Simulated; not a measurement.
# Cl6Cs2Nb2, PBE: a self-consistent calculation at fixed positions

Program: an electronic-structure code (development build), plane waves with its own PAW datasets. The cell is a known structure type with other elements put in, at an estimated volume. It was generated, and needn't be a real material.

## Input

Lengths are in Å, energies in eV and positions fractional. Keys for the starting density, mixing and convergence are left out.

```yaml
crystal:
  lattice:
    - [3.64743942, 6.3175487, 0.0]
    - [-3.64743942, 6.3175487, 0.0]
    - [0.0, 0.0, 6.08579444]
  atoms:
    - { symbol: Cl, position: [0.1571, 0.1571, 0.25] }
    - { symbol: Cl, position: [0.8429, 0.3142, 0.75] }
    - { symbol: Cl, position: [0.6858, 0.1571, 0.25] }
    - { symbol: Cl, position: [0.8429, 0.8429, 0.75] }
    - { symbol: Cl, position: [0.1571, 0.6858, 0.25] }
    - { symbol: Cl, position: [0.3142, 0.8429, 0.75] }
    - { symbol: Cs, position: [0.6667, 0.6666, 0.25] }
    - { symbol: Cs, position: [0.3334, 0.3333, 0.75] }
    - { symbol: Nb, position: [0.0, 0.0, 0.0], spin: 1.0 }
    - { symbol: Nb, position: [0.0, 0.0, 0.5], spin: -1.0 }
kpoints:
  mp_grid: { grid: [3, 3, 3], shift: [0.0, 0.0, 0.0] }
magnetization:
  spin_polarized: true
scf:
  occupations: { method: fermi_dirac }
hamiltonian:
  pseudopotentials: { kind: paw }
  xc: pbe
basis:
  ecutwfc: 420
```

## Result

- Free energy: -26936.6888 eV per cell, -2693.6689 eV per atom (its zero depends on the PAW datasets)
- Energy extrapolated to zero smearing: -26936.6874 eV per cell
- Valence electrons: 86
- k-points at the start of the run: 10
- Spin: collinear
- Total spin moment of the cell: about 0.0 μB

Electrons near each atom are the smooth valence density's integral over a sphere (radii in Å: Cl 1.28, Cs 1.40, Nb 1.40). The spheres may overlap, only waves up to 11 Å⁻¹ are summed, and the values aren't ionic charges. The spin moments are the program's own, from other spheres that don't overlap.

| Atom | Electrons | Spin moment, μB |
|---|---|---|
| Cl 1 | 6.31 | 0.00 |
| Cl 2 | 6.31 | 0.00 |
| Cl 3 | 6.31 | 0.00 |
| Cl 4 | 6.31 | 0.00 |
| Cl 5 | 6.31 | 0.00 |
| Cl 6 | 6.31 | 0.00 |
| Cs 7 | 6.68 | 0.00 |
| Cs 8 | 6.68 | 0.00 |
| Nb 9 | 11.49 | 1.34 |
| Nb 10 | 11.49 | -1.34 |

Long-wave Fourier components of the smooth valence density, as its integral over the cell times exp(-iG·r), in electrons:

| h k l | d, Å | Re | Im |
|---|---|---|---|
| 0 1 0 | 6.317 | 23.8 | 0.00 |
| 1 0 0 | 6.317 | 23.8 | 0.00 |
| 1 1 0 | 6.317 | 23.8 | 0.00 |
| 0 1 1 | 4.383 | 1.23 | 0.00 |
| 0 1 -1 | 4.383 | -1.23 | 0.00 |
| 1 0 1 | 4.383 | 1.23 | 0.00 |
| 1 0 -1 | 4.383 | -1.23 | 0.00 |
| 1 1 1 | 4.383 | -1.24 | 0.00 |
| 1 1 -1 | 4.383 | 1.24 | 0.00 |
| 1 -1 0 | 3.647 | 16.1 | -0.01 |
| 1 2 0 | 3.647 | 16.1 | 0.00 |
| 2 1 0 | 3.647 | 16.1 | 0.00 |
| 0 0 2 | 3.043 | -14.0 | 0.00 |
| 0 2 1 | 2.804 | -20.6 | 0.00 |

This state isn't known to be the ground state.
